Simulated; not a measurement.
# Bi4I4S4, PBE: a self-consistent calculation at fixed positions

Program: an electronic-structure code (development build), plane waves with its own PAW datasets. The cell matches entry 1535800 of the Crystallography Open Database, at 0.997 times its volume per atom.

## Input

Lengths are in Å, energies in eV and positions fractional. Keys for the starting density, mixing and convergence are left out.

```yaml
crystal:
  lattice:
    - [8.450258, 0.0, 0.0]
    - [0.0, 10.138311, 0.0]
    - [0.0, 0.0, 4.135232]
  atoms:
    - { symbol: Bi, position: [0.13, 0.127, 0.25] }
    - { symbol: Bi, position: [0.87, 0.873, 0.75] }
    - { symbol: Bi, position: [0.63, 0.373, 0.25] }
    - { symbol: Bi, position: [0.37, 0.627, 0.75] }
    - { symbol: I, position: [0.48, 0.82, 0.25] }
    - { symbol: I, position: [0.52, 0.18, 0.75] }
    - { symbol: I, position: [0.98, 0.68, 0.25] }
    - { symbol: I, position: [0.02, 0.32, 0.75] }
    - { symbol: S, position: [0.825, 0.04, 0.25] }
    - { symbol: S, position: [0.175, 0.96, 0.75] }
    - { symbol: S, position: [0.325, 0.46, 0.25] }
    - { symbol: S, position: [0.675, 0.54, 0.75] }
kpoints:
  mp_grid: { grid: [2, 2, 4], shift: [0.5, 0.0, 0.0] }
magnetization:
  spin_polarized: false
scf:
  occupations: { method: fermi_dirac, width: 0.0476 }
  lower_state_search: "off"
hamiltonian:
  pseudopotentials: { kind: paw }
  xc: pbe
basis:
  ecutwfc: 420
```

## Result

- Free energy: -83249.5061 eV per cell, -6937.4588 eV per atom (its zero depends on the PAW datasets)
- Energy extrapolated to zero smearing: -83249.5061 eV per cell
- Valence electrons: 152
- k-points at the start of the run: 6
- Spin: not polarised

Electrons near each atom are the smooth valence density's integral over a sphere (radii in Å: Bi 1.40, I 1.40, S 1.32). The spheres may overlap, only waves up to 11 Å⁻¹ are summed, and the values aren't ionic charges.

| Atom | Electrons |
|---|---|
| Bi 1 | 12.69 |
| Bi 2 | 12.69 |
| Bi 3 | 12.69 |
| Bi 4 | 12.69 |
| I 5 | 15.12 |
| I 6 | 15.12 |
| I 7 | 15.12 |
| I 8 | 15.12 |
| S 9 | 5.27 |
| S 10 | 5.27 |
| S 11 | 5.27 |
| S 12 | 5.27 |

Long-wave Fourier components of the smooth valence density, as its integral over the cell times exp(-iG·r), in electrons:

| h k l | d, Å | Re | Im |
|---|---|---|---|
| 1 1 0 | 6.491 | 7.81 | 0.00 |
| 1 -1 0 | 6.491 | 7.81 | 0.00 |
| 0 2 0 | 5.069 | -20.7 | 0.00 |
| 1 2 0 | 4.347 | -18.6 | 0.00 |
| 1 -2 0 | 4.347 | 18.6 | 0.00 |
| 2 0 0 | 4.225 | 37.6 | 0.00 |
| 2 1 0 | 3.900 | -36.1 | 0.00 |
| 2 -1 0 | 3.900 | 36.1 | 0.00 |
| 0 1 1 | 3.829 | 12.5 | 0.00 |
| 0 1 -1 | 3.829 | -12.5 | 0.00 |
| 1 1 1 | 3.488 | -9.40 | 0.00 |
| 1 1 -1 | 3.488 | 9.40 | 0.00 |
| 1 -1 1 | 3.488 | -9.40 | 0.00 |
| 1 -1 -1 | 3.488 | 9.40 | 0.00 |

This state isn't known to be the ground state.
